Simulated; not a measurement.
# In2Nd2, PBEsol: a self-consistent calculation at fixed positions

Program: an electronic-structure code (development build), plane waves with its own PAW datasets. The cell is a known structure type with other elements put in, at an estimated volume. It was generated, and needn't be a real material.

## Input

Lengths are in Å, energies in eV and positions fractional. Keys for the starting density, mixing and convergence are left out.

```yaml
crystal:
  lattice:
    - [0.0, 3.89303394, 3.89303394]
    - [3.89303394, 0.0, 3.89303394]
    - [3.89303394, 3.89303394, 0.0]
  atoms:
    - { symbol: In, position: [0.0, 0.0, 0.0] }
    - { symbol: In, position: [0.25, 0.25, 0.25] }
    - { symbol: Nd, position: [0.5, 0.5, 0.5] }
    - { symbol: Nd, position: [0.75, 0.75, 0.75] }
kpoints:
  mp_grid: { grid: [4, 4, 4], shift: [0.0, 0.0, 0.0] }
magnetization:
  spin_polarized: false
scf:
  occupations: { method: fermi_dirac, width: 0.0357 }
  lower_state_search: "off"
hamiltonian:
  pseudopotentials: { kind: paw }
  xc: pbesol
basis:
  ecutwfc: 420
```

## Result

- Free energy: -25519.0353 eV per cell, -6379.7588 eV per atom (its zero depends on the PAW datasets)
- Energy extrapolated to zero smearing: -25518.9166 eV per cell
- Valence electrons: 54
- k-points at the start of the run: 8
- Spin: not polarised

Electrons near each atom are the smooth valence density's integral over a sphere (radii in Å: In 1.40, Nd 1.40). The spheres may overlap, only waves up to 11 Å⁻¹ are summed, and the values aren't ionic charges.

| Atom | Electrons |
|---|---|
| In 1 | 11.41 |
| In 2 | 11.41 |
| Nd 3 | 11.59 |
| Nd 4 | 11.59 |

Long-wave Fourier components of the smooth valence density, as its integral over the cell times exp(-iG·r), in electrons:

| h k l | d, Å | Re | Im |
|---|---|---|---|
| 0 0 1 | 4.495 | 0.37 | -0.37 |
| 0 1 0 | 4.495 | 0.37 | -0.37 |
| 1 0 0 | 4.495 | 0.37 | -0.37 |
| 1 1 1 | 4.495 | 0.37 | 0.37 |
| 0 1 -1 | 2.753 | 25.5 | 0.00 |
| 1 0 -1 | 2.753 | 25.5 | 0.00 |
| 1 1 2 | 2.753 | 25.5 | 0.00 |
| 1 2 1 | 2.753 | 25.5 | 0.00 |
| 1 -1 0 | 2.753 | 25.5 | 0.00 |
| 2 1 1 | 2.753 | 25.5 | 0.00 |
| 0 1 2 | 2.348 | 1.29 | 1.29 |
| 0 2 1 | 2.348 | 1.29 | 1.29 |
| 1 0 2 | 2.348 | 1.29 | 1.29 |
| 1 1 -1 | 2.348 | 1.29 | -1.29 |

This state isn't known to be the ground state.
